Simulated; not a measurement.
# SmCuGa3, a composed functional: a self-consistent calculation at fixed positions

Program: an electronic-structure code (development build), plane waves with its own PAW datasets. The cell is strained, with displaced atoms. It was generated, and needn't be a real material.

## Input

Lengths are in Å, energies in eV and positions fractional. Keys for the starting density, mixing and convergence are left out.

```yaml
crystal:
  lattice:
    - [0.003195, 4.158386, 0.008148]
    - [4.15075, 0.003195, 0.002787]
    - [2.073422, 2.070412, -5.270905]
  atoms:
    - { symbol: Sm, position: [0.148568, 0.144814, 0.699253] }
    - { symbol: Cu, position: [0.534411, 0.529692, 0.954753] }
    - { symbol: Ga, position: [0.891936, 0.400707, 0.205552] }
    - { symbol: Ga, position: [0.39612, 0.88916, 0.210368] }
    - { symbol: Ga, position: [0.738459, 0.754454, 0.515764] }
kpoints:
  mp_grid: { grid: [5, 5, 4], shift: [0.0, 0.0, 0.0] }
magnetization:
  spin_polarized: false
scf:
  occupations: { method: fermi_dirac }
  lower_state_search: "off"
hamiltonian:
  pseudopotentials: { kind: paw }
  xc: { exchange: { slater: 0.74, rpbe: 0.26 }, correlation: pbesol }
basis:
  ecutwfc: 420
```

## Result

- Free energy: -25742.2743 eV per cell, -5148.4549 eV per atom (its zero depends on the PAW datasets)
- Energy extrapolated to zero smearing: -25741.8563 eV per cell
- Valence electrons: 74
- k-points at the start of the run: 51
- Spin: not polarised

Electrons near each atom are the smooth valence density's integral over a sphere (radii in Å: Sm 1.40, Cu 1.40, Ga 1.40). The spheres may overlap, only waves up to 11 Å⁻¹ are summed, and the values aren't ionic charges.

| Atom | Electrons |
|---|---|
| Sm 1 | 13.66 |
| Cu 2 | 18.86 |
| Ga 3 | 12.21 |
| Ga 4 | 12.21 |
| Ga 5 | 12.36 |

Long-wave Fourier components of the smooth valence density, as its integral over the cell times exp(-iG·r), in electrons:

| h k l | d, Å | Re | Im |
|---|---|---|---|
| 0 0 1 | 5.276 | 7.24 | -3.83 |
| 1 0 0 | 3.874 | -10.3 | 5.34 |
| 0 1 0 | 3.864 | -9.41 | 5.43 |
| 1 0 1 | 3.864 | -9.81 | -2.18 |
| 0 1 1 | 3.861 | -11.1 | -2.55 |
| 1 1 1 | 2.940 | 13.7 | -2.16 |
| 1 -1 0 | 2.936 | 13.7 | 0.17 |
| 1 0 -1 | 2.691 | -17.9 | -4.18 |
| 0 1 -1 | 2.685 | -19.7 | -5.16 |
| 0 1 2 | 2.682 | -18.1 | 5.19 |
| 1 0 2 | 2.680 | -18.5 | 5.66 |
| 0 0 2 | 2.638 | -0.78 | -7.27 |
| 1 1 0 | 2.572 | -1.91 | -28.7 |
| 1 -1 -1 | 2.567 | -2.03 | -28.6 |

This state isn't known to be the ground state.
